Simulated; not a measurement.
# Cd4As3KZn, PBE: a self-consistent calculation at fixed positions

Program: an electronic-structure code (development build), plane waves with its own PAW datasets. The cell is a crystal's, with a point defect. It was generated, and needn't be a real material.

## Input

Lengths are in Å, energies in eV and positions fractional. Keys for the starting density, mixing and convergence are left out.

```yaml
crystal:
  lattice:
    - [2.394776, 4.079159, -0.015072]
    - [-2.341876, 4.048617, -0.050222]
    - [0.076462, -2.810176, 12.403982]
  atoms:
    - { symbol: Cd, position: [0.153851, 0.064246, 0.263458] }
    - { symbol: Cd, position: [0.895957, 0.951041, 0.74215] }
    - { symbol: Cd, position: [0.293064, 0.31126, 0.905591] }
    - { symbol: Cd, position: [0.690091, 0.742484, 0.097603] }
    - { symbol: As, position: [0.22886, 0.216168, 0.68105] }
    - { symbol: As, position: [0.767282, 0.76099, 0.328541] }
    - { symbol: As, position: [0.006098, 0.992047, 0.011751] }
    - { symbol: K, position: [0.515622, 0.486635, 0.495224] }
    - { symbol: Zn, position: [0.43555, 0.439326, 0.252978] }
kpoints:
  mp_grid: { grid: [5, 5, 2], shift: [0.0, 0.5, 0.0] }
magnetization:
  spin_polarized: false
scf:
  occupations: { method: fermi_dirac }
  lower_state_search: "off"
hamiltonian:
  pseudopotentials: { kind: paw }
  xc: pbe
basis:
  ecutwfc: 420
```

## Result

- Free energy: -52443.1514 eV per cell, -5827.0168 eV per atom (its zero depends on the PAW datasets)
- Energy extrapolated to zero smearing: -52443.1049 eV per cell
- Valence electrons: 146
- k-points at the start of the run: 26
- Spin: not polarised

Electrons near each atom are the smooth valence density's integral over a sphere (radii in Å: Cd 1.40, As 1.40, K 1.40, Zn 1.40). The spheres may overlap, only waves up to 11 Å⁻¹ are summed, and the values aren't ionic charges.

| Atom | Electrons |
|---|---|
| Cd 1 | 18.84 |
| Cd 2 | 18.62 |
| Cd 3 | 18.59 |
| Cd 4 | 18.63 |
| As 5 | 13.91 |
| As 6 | 14.01 |
| As 7 | 13.86 |
| K 8 | 7.84 |
| Zn 9 | 11.22 |

Long-wave Fourier components of the smooth valence density, as its integral over the cell times exp(-iG·r), in electrons:

| h k l | d, Å | Re | Im |
|---|---|---|---|
| 0 0 1 | 12.380 | 22.2 | -12.9 |
| 0 0 2 | 6.190 | -29.0 | 0.80 |
| 0 0 3 | 4.127 | 28.3 | 4.23 |
| 1 0 0 | 4.093 | 11.1 | -7.61 |
| 1 1 -1 | 4.046 | 17.9 | 4.71 |
| 0 1 0 | 4.035 | 22.8 | -3.57 |
| 1 0 -1 | 4.014 | -4.36 | -14.6 |
| 0 1 -1 | 3.992 | -14.3 | -5.94 |
| 1 1 0 | 3.956 | -12.6 | 5.51 |
| 1 0 1 | 3.769 | 18.2 | 11.1 |
| 1 1 -2 | 3.745 | 18.6 | -0.81 |
| 0 1 1 | 3.698 | 31.4 | 8.67 |
| 0 1 -2 | 3.601 | -29.1 | 12.7 |
| 1 0 -2 | 3.592 | -23.0 | 7.93 |

This state isn't known to be the ground state.
